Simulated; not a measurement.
# C2H5, PBE: a self-consistent calculation at fixed positions

Program: an electronic-structure code (development build), plane waves with its own PAW datasets. The system is an isolated atom, molecule or cluster in a periodic box.

## Input

Lengths are in Å, energies in eV and positions fractional. Keys for the starting density, mixing and convergence are left out.

```yaml
crystal:
  lattice:
    - [11.368635, 0.0, 0.0]
    - [0.0, 10.86274, 0.0]
    - [0.0, 0.0, 12.128211]
  atoms:
    - { symbol: C, position: [0.499827805, 0.514629931, 0.452275973], spin: 0.0 }
    - { symbol: C, position: [0.520854171, 0.582027883, 0.563598143], spin: 1.0 }
    - { symbol: H, position: [0.54834072, 0.565786945, 0.389036856], spin: 0.0 }
    - { symbol: H, position: [0.527685204, 0.417972117, 0.451240681], spin: 0.0 }
    - { symbol: H, position: [0.406730422, 0.51840821, 0.427787107], spin: 0.0 }
    - { symbol: H, position: [0.444730296, 0.55478271, 0.610963144], spin: 0.0 }
    - { symbol: H, position: [0.593269578, 0.54004763, 0.604650797], spin: 0.0 }
kpoints:
  mp_grid: { grid: [1, 1, 1], shift: [0.0, 0.0, 0.0] }
magnetization:
  spin_polarized: true
scf:
  occupations: { method: gaussian, width: 0.1295 }
hamiltonian:
  pseudopotentials: { kind: paw }
  xc: pbe
basis:
  ecutwfc: 420
```

## Result

- Free energy: -580.0148 eV per cell, -82.8593 eV per atom (its zero depends on the PAW datasets)
- Energy extrapolated to zero smearing: -580.0148 eV per cell
- Valence electrons: 13
- k-points at the start of the run: 1
- Spin: collinear
- Total spin moment of the cell: about 1.0 μB

Electrons near each atom are the smooth valence density's integral over a sphere (radii in Å: C 1.06, H 0.66). The spheres may overlap, only waves up to 11 Å⁻¹ are summed, and the values aren't ionic charges. The spin moments are the program's own, from other spheres that don't overlap.

| Atom | Electrons | Spin moment, μB |
|---|---|---|
| C 1 | 4.57 | 0.00 |
| C 2 | 4.22 | 0.17 |
| H 3 | 0.87 | 0.01 |
| H 4 | 0.86 | 0.02 |
| H 5 | 0.87 | 0.00 |
| H 6 | 0.89 | 0.00 |
| H 7 | 0.91 | 0.01 |

Long-wave Fourier components of the smooth valence density, as its integral over the cell times exp(-iG·r), in electrons:

| h k l | d, Å | Re | Im |
|---|---|---|---|
| 0 0 1 | 12.128 | -11.3 | 0.25 |
| 1 0 0 | 11.369 | -12.1 | 0.63 |
| 0 1 0 | 10.863 | -11.7 | 2.90 |
| 1 0 1 | 8.294 | 10.2 | -0.72 |
| 1 0 -1 | 8.294 | 10.9 | -0.32 |
| 0 1 1 | 8.092 | 9.31 | -2.51 |
| 0 1 -1 | 8.092 | 11.0 | -2.37 |
| 1 1 0 | 7.854 | 10.6 | -3.19 |
| 1 -1 0 | 7.854 | 11.1 | 2.18 |
| 1 1 1 | 6.592 | -8.19 | 2.62 |
| 1 1 -1 | 6.592 | -10.3 | 2.74 |
| 1 -1 1 | 6.592 | -10.2 | -1.74 |
| 1 -1 -1 | 6.592 | -9.17 | -1.97 |
| 0 0 2 | 6.064 | 7.16 | -0.19 |

This state isn't known to be the ground state.
